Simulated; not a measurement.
# WSr2O6Co, r2SCAN: a self-consistent calculation at fixed positions

Program: an electronic-structure code (development build), plane waves with its own PAW datasets. The cell is a slab in vacuum. It was generated, and needn't be a real material.

## Input

Lengths are in Å, energies in eV and positions fractional. Keys for the starting density, mixing and convergence are left out.

```yaml
crystal:
  lattice:
    - [5.622131, 0.0, 0.0]
    - [-2.811155, 9.323785, 0.0]
    - [0.0, 0.0, 18.78643584]
  atoms:
    - { symbol: W, position: [0.182241, 0.713642, 0.50653789], spin: 1.0 }
    - { symbol: Sr, position: [0.352403, 0.081756, 0.47073487], spin: 0.0 }
    - { symbol: Sr, position: [0.913199, 0.353865, 0.53248839], spin: 0.0 }
    - { symbol: O, position: [0.400578, 0.601078, 0.47286215], spin: 0.0 }
    - { symbol: O, position: [0.497365, 0.852438, 0.53426525], spin: 0.0 }
    - { symbol: O, position: [0.010185, 0.882058, 0.54066918], spin: 0.0 }
    - { symbol: O, position: [0.847344, 0.588973, 0.4749312], spin: 0.0 }
    - { symbol: O, position: [0.852903, 0.07022, 0.47153705], spin: 0.0 }
    - { symbol: O, position: [0.520639, 0.381123, 0.5475459], spin: 0.0 }
    - { symbol: Co, position: [0.545811, 0.442104, 0.4524541], spin: -3.0 }
kpoints:
  mp_grid: { grid: [4, 2, 1], shift: [0.0, 0.5, 0.0] }
magnetization:
  spin_polarized: true
scf:
  occupations: { method: fermi_dirac, width: 0.0728 }
hamiltonian:
  pseudopotentials: { kind: paw }
  xc: r2scan
efield:
  axis: 3
  dipole_correction: true
  amplitude: -0.257
basis:
  ecutwfc: 500
```

## Result

- Free energy: -26043.0015 eV per cell, -2604.3001 eV per atom (its zero depends on the PAW datasets)
- Energy extrapolated to zero smearing: -26042.9744 eV per cell
- Valence electrons: 87
- k-points at the start of the run: 4
- Spin: collinear
- Total spin moment of the cell: about -3.0 μB

Electrons near each atom are the smooth valence density's integral over a sphere (radii in Å: W 1.40, Sr 1.40, O 0.95, Co 1.39). The spheres may overlap, only waves up to 11 Å⁻¹ are summed, and the values aren't ionic charges. The spin moments are the program's own, from other spheres that don't overlap.

| Atom | Electrons | Spin moment, μB |
|---|---|---|
| W 1 | 12.32 | 0.46 |
| Sr 2 | 7.92 | 0.02 |
| Sr 3 | 8.04 | 0.01 |
| O 4 | 5.61 | -0.10 |
| O 5 | 5.50 | -0.24 |
| O 6 | 5.40 | -0.52 |
| O 7 | 5.65 | -0.14 |
| O 8 | 5.34 | -0.80 |
| O 9 | 5.57 | -0.20 |
| Co 10 | 16.65 | -2.26 |

Long-wave Fourier components of the smooth valence density, as its integral over the cell times exp(-iG·r), in electrons:

| h k l | d, Å | Re | Im |
|---|---|---|---|
| 0 0 1 | 18.786 | -83.9 | -2.50 |
| 0 0 2 | 9.393 | 75.1 | 4.76 |
| 0 1 0 | 9.324 | -16.5 | 4.43 |
| 0 1 1 | 8.352 | 13.9 | -1.48 |
| 0 1 -1 | 8.352 | 17.5 | -7.92 |
| 0 1 2 | 6.617 | -10.0 | -0.63 |
| 0 1 -2 | 6.617 | -16.9 | 11.5 |
| 0 0 3 | 6.262 | -62.0 | -6.58 |
| 1 -1 0 | 5.383 | 0.52 | -14.5 |
| 1 0 0 | 5.383 | -11.8 | -1.27 |
| 0 1 3 | 5.199 | 5.51 | 1.81 |
| 0 1 -3 | 5.199 | 14.8 | -14.8 |
| 1 -1 1 | 5.175 | -1.90 | 9.63 |
| 1 -1 -1 | 5.175 | 1.83 | 17.8 |

This state isn't known to be the ground state.
